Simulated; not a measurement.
# Cl6Bi2, a composed functional: a self-consistent calculation at fixed positions

Program: an electronic-structure code (development build), plane waves with its own PAW datasets. The cell is a known structure type with other elements put in, at an estimated volume. It was generated, and needn't be a real material.

## Input

Lengths are in Å, energies in eV and positions fractional. Keys for the starting density, mixing and convergence are left out.

```yaml
crystal:
  lattice:
    - [3.511621, 6.068919, 0.0]
    - [3.511621, -6.068919, 0.0]
    - [2.343384, 0.0, -6.208144]
  atoms:
    - { symbol: Cl, position: [0.224, 0.224, 0.798] }
    - { symbol: Cl, position: [0.776, 0.776, 0.202] }
    - { symbol: Cl, position: [0.962, 0.6, 0.736] }
    - { symbol: Cl, position: [0.4, 0.038, 0.264] }
    - { symbol: Cl, position: [0.038, 0.4, 0.264] }
    - { symbol: Cl, position: [0.6, 0.962, 0.736] }
    - { symbol: Bi, position: [0.175, 0.825, 0.0] }
    - { symbol: Bi, position: [0.825, 0.175, 0.0] }
kpoints:
  mp_grid: { grid: [2, 2, 2], shift: [0, 0, 0] }
magnetization:
  spin_polarized: false
scf:
  occupations: { method: fermi_dirac }
hamiltonian:
  pseudopotentials: { kind: paw }
  xc:
    exchange: pbe
    correlation: pbe
    exx: [{ coeff: 0.31, omega: 0.788 }, { coeff: 0.041 }]
basis:
  ecutwfc: 420
```

## Result

The hybrid ran on the mesh above. Its free energy and density were then corrected to a 3×3×3 mesh, by adding the change that a PBE run showed between the two meshes.

- Free energy: -31288.9322 eV per cell, -3911.1165 eV per atom (its zero depends on the PAW datasets)
- Valence electrons: 72
- k-points at the start of the run: 6
- Spin: not polarised

Electrons near each atom are the smooth valence density's integral over a sphere (radii in Å: Cl 1.28, Bi 1.40). The spheres may overlap, only waves up to 11 Å⁻¹ are summed, and the values aren't ionic charges.

| Atom | Electrons |
|---|---|
| Cl 1 | 6.21 |
| Cl 2 | 6.21 |
| Cl 3 | 6.19 |
| Cl 4 | 6.19 |
| Cl 5 | 6.19 |
| Cl 6 | 6.19 |
| Bi 7 | 12.52 |
| Bi 8 | 12.52 |

Long-wave Fourier components of the smooth valence density, as the integral over the cell of the density times exp(-iG·r), in electrons:

| h k l | d, Å | Re | Im |
|---|---|---|---|
| 0 0 1 | 6.208 | 26.0 | 0.00 |
| 1 -1 0 | 6.069 | -17.7 | 0.00 |
| 0 1 0 | 5.778 | 14.6 | 0.00 |
| 1 0 0 | 5.778 | 14.6 | 0.00 |
| 0 1 1 | 5.091 | 12.0 | 0.00 |
| 1 0 1 | 5.091 | 12.0 | 0.00 |
| 1 -1 1 | 4.340 | -8.06 | 0.00 |
| 1 -1 -1 | 4.340 | -8.06 | 0.00 |
| 0 1 -1 | 3.696 | 7.81 | 0.00 |
| 1 0 -1 | 3.696 | 7.81 | 0.00 |
| 1 1 1 | 3.451 | 12.9 | 0.00 |
| 1 -2 0 | 3.445 | -19.2 | 0.00 |
| 2 -1 0 | 3.445 | -19.2 | 0.00 |
| 1 1 0 | 3.285 | -5.03 | 0.00 |

This state isn't known to be the ground state.
